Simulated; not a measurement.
# LuNaS2, LC-ωPBE: a self-consistent calculation at fixed positions

Program: an electronic-structure code (development build), plane waves with its own PAW datasets. The cell is strained, with displaced atoms. It was generated, and needn't be a real material.

## Input

Lengths are in Å, energies in eV and positions fractional. Keys for the starting density, mixing and convergence are left out.

```yaml
crystal:
  lattice:
    - [3.909959, -0.00357, -0.078072]
    - [-1.958071, 3.419355, 0.053871]
    - [-0.130705, -2.249246, 6.726864]
  atoms:
    - { symbol: Lu, position: [0.5395, 0.032969, 0.515189] }
    - { symbol: Na, position: [0.975583, 0.979055, 0.993896] }
    - { symbol: S, position: [0.263317, 0.503728, 0.731122] }
    - { symbol: S, position: [0.748339, 0.520625, 0.271739] }
kpoints:
  mp_grid: { grid: [3, 3, 2], shift: [0, 0, 0] }
magnetization:
  spin_polarized: false
scf:
  occupations: { method: methfessel_paxton, width: 0.2889 }
hamiltonian:
  pseudopotentials: { kind: paw }
  xc: lc_wpbe
basis:
  ecutwfc: 420
```

## Result

The hybrid ran on the mesh above. Its free energy and density were then corrected to a 5×6×3 mesh, by adding the change that a PBE run showed between the two meshes.

- Free energy: -18026.7318 eV per cell, -4506.6830 eV per atom (its zero depends on the PAW datasets)
- Valence electrons: 46
- k-points at the start of the run: 10
- Spin: not polarised

Electrons near each atom are the smooth valence density's integral over a sphere (radii in Å: Lu 1.40, Na 1.40, S 1.32). The spheres may overlap, only waves up to 11 Å⁻¹ are summed, and the values aren't ionic charges.

| Atom | Electrons |
|---|---|
| Lu 1 | 22.69 |
| Na 2 | 8.25 |
| S 3 | 5.49 |
| S 4 | 5.40 |

Long-wave Fourier components of the smooth valence density, as its integral over the cell times exp(-iG·r), in electrons:

| h k l | d, Å | Re | Im |
|---|---|---|---|
| 0 0 1 | 6.733 | -15.6 | 2.42 |
| 1 -1 0 | 3.369 | -10.6 | 0.94 |
| 0 0 2 | 3.366 | 18.5 | -2.81 |
| 0 1 -1 | 3.365 | -10.6 | 2.66 |
| 1 0 0 | 3.327 | -11.0 | 5.50 |
| 0 1 0 | 3.246 | 18.1 | -2.30 |
| 1 0 -1 | 3.244 | 18.4 | -1.77 |
| 1 -1 1 | 3.181 | 18.3 | -2.19 |
| 1 -1 -1 | 2.869 | 28.0 | 1.04 |
| 0 1 -2 | 2.819 | 27.6 | -0.18 |
| 1 0 1 | 2.776 | 26.3 | -4.49 |
| 1 0 -2 | 2.636 | -8.23 | 1.39 |
| 0 1 1 | 2.620 | -8.06 | 5.69 |
| 1 -1 2 | 2.551 | -8.24 | 4.18 |

This state isn't known to be the ground state.
